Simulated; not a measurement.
# Ru, r2SCAN: a self-consistent calculation at fixed positions

Program: an electronic-structure code (development build), plane waves with its own PAW datasets. The system is an isolated atom, molecule or cluster in a periodic box.

## Input

Lengths are in Å, energies in eV and positions fractional. Keys for the starting density, mixing and convergence are left out.

```yaml
crystal:
  lattice:
    - [11.850677, 0.0, 0.0]
    - [0.0, 11.757574, 0.0]
    - [0.0, 0.0, 11.206054]
  atoms:
    - { symbol: Ru, position: [0.253729, 0.816946, 0.810417] }
kpoints:
  mp_grid: { grid: [1, 1, 1], shift: [0.0, 0.0, 0.0] }
magnetization:
  spin_polarized: false
scf:
  occupations: { method: fermi_dirac }
  lower_state_search: "off"
hamiltonian:
  pseudopotentials: { kind: paw }
  xc: r2scan
basis:
  ecutwfc: 500
```

## Result

- Free energy: -5881.6878 eV per cell, -5881.6878 eV per atom (its zero depends on the PAW datasets)
- Energy extrapolated to zero smearing: -5881.3779 eV per cell
- Valence electrons: 16
- k-points at the start of the run: 1
- Spin: not polarised

Electrons near each atom are the smooth valence density's integral over a sphere (radii in Å: Ru 1.40). The spheres may overlap, only waves up to 11 Å⁻¹ are summed, and the values aren't ionic charges.

| Atom | Electrons |
|---|---|
| Ru 1 | 14.65 |

Long-wave Fourier components of the smooth valence density, as its integral over the cell times exp(-iG·r), in electrons:

| h k l | d, Å | Re | Im |
|---|---|---|---|
| 1 0 0 | 11.851 | -0.36 | -15.4 |
| 0 1 0 | 11.758 | 6.29 | 14.1 |
| 0 0 1 | 11.206 | 5.69 | 14.3 |
| 1 1 0 | 8.347 | 13.4 | -6.39 |
| 1 -1 0 | 8.347 | -13.7 | -5.75 |
| 1 0 1 | 8.142 | 13.6 | -5.81 |
| 1 0 -1 | 8.142 | -13.9 | -5.16 |
| 0 1 1 | 8.112 | -10.3 | 10.6 |
| 0 1 -1 | 8.112 | 14.8 | -0.61 |
| 1 1 1 | 6.694 | 10.5 | 9.71 |
| 1 1 -1 | 6.694 | -0.92 | -14.3 |
| 1 -1 1 | 6.694 | 0.25 | -14.3 |
| 1 -1 -1 | 6.694 | -10.0 | 10.2 |
| 2 0 0 | 5.925 | -13.9 | 0.65 |

A later search on this cell and these settings reached a state 30 meV per atom lower, so the state above isn't the ground state.
